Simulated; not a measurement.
# Er2H2, r2SCAN: a self-consistent calculation at fixed positions

Program: an electronic-structure code (development build), plane waves with its own PAW datasets. The cell is a known structure type with other elements put in, then strained and with its atoms displaced. It was generated, and needn't be a real material.

## Input

Lengths are in Å, energies in eV and positions fractional. Keys for the starting density, mixing and convergence are left out.

```yaml
crystal:
  lattice:
    - [3.803886, 0.027516, 0.093054]
    - [1.867959, -4.698686, 0.066399]
    - [-0.083949, 0.014515, -3.450761]
  atoms:
    - { symbol: Er, position: [0.11705, 0.745552, 0.752186] }
    - { symbol: Er, position: [0.856988, 0.28982, 0.186266] }
    - { symbol: H, position: [0.461726, 0.131206, 0.754518] }
    - { symbol: H, position: [0.542664, 0.854966, 0.226286] }
kpoints:
  mp_grid: { grid: [5, 4, 5], shift: [0.5, 0.0, 0.5] }
magnetization:
  spin_polarized: false
scf:
  occupations: { method: gaussian, width: 0.1504 }
  lower_state_search: standard
hamiltonian:
  pseudopotentials: { kind: paw }
  xc: r2scan
basis:
  ecutwfc: 500
```

## Result

- Free energy: -24225.1886 eV per cell, -6056.2971 eV per atom (its zero depends on the PAW datasets)
- Energy extrapolated to zero smearing: -24225.0286 eV per cell
- Valence electrons: 46
- k-points at the start of the run: 51
- Spin: not polarised

Electrons near each atom are the smooth valence density's integral over a sphere (radii in Å: Er 1.40, H 0.66). The spheres may overlap, only waves up to 11 Å⁻¹ are summed, and the values aren't ionic charges.

| Atom | Electrons |
|---|---|
| Er 1 | 20.10 |
| Er 2 | 20.10 |
| H 3 | 0.60 |
| H 4 | 0.59 |

Long-wave Fourier components of the smooth valence density, as its integral over the cell times exp(-iG·r), in electrons:

| h k l | d, Å | Re | Im |
|---|---|---|---|
| 0 1 0 | 4.712 | -3.91 | 0.61 |
| 1 0 0 | 3.543 | 20.4 | 1.82 |
| 1 1 0 | 3.506 | 18.7 | -0.63 |
| 0 0 1 | 3.448 | 6.50 | 1.26 |
| 0 1 -1 | 2.794 | 23.9 | -7.82 |
| 0 1 1 | 2.771 | -26.3 | -2.13 |
| 1 0 -1 | 2.525 | -15.0 | 1.66 |
| 1 1 -1 | 2.520 | 22.9 | -5.07 |
| 1 -1 0 | 2.439 | -20.6 | -3.88 |
| 1 0 1 | 2.420 | 20.5 | 5.75 |
| 1 2 0 | 2.404 | -21.1 | 2.97 |
| 1 1 1 | 2.401 | -16.1 | -2.61 |
| 0 2 0 | 2.356 | -23.0 | 5.11 |
| 1 -1 -1 | 2.014 | -16.1 | 0.11 |

This state isn't known to be the ground state.
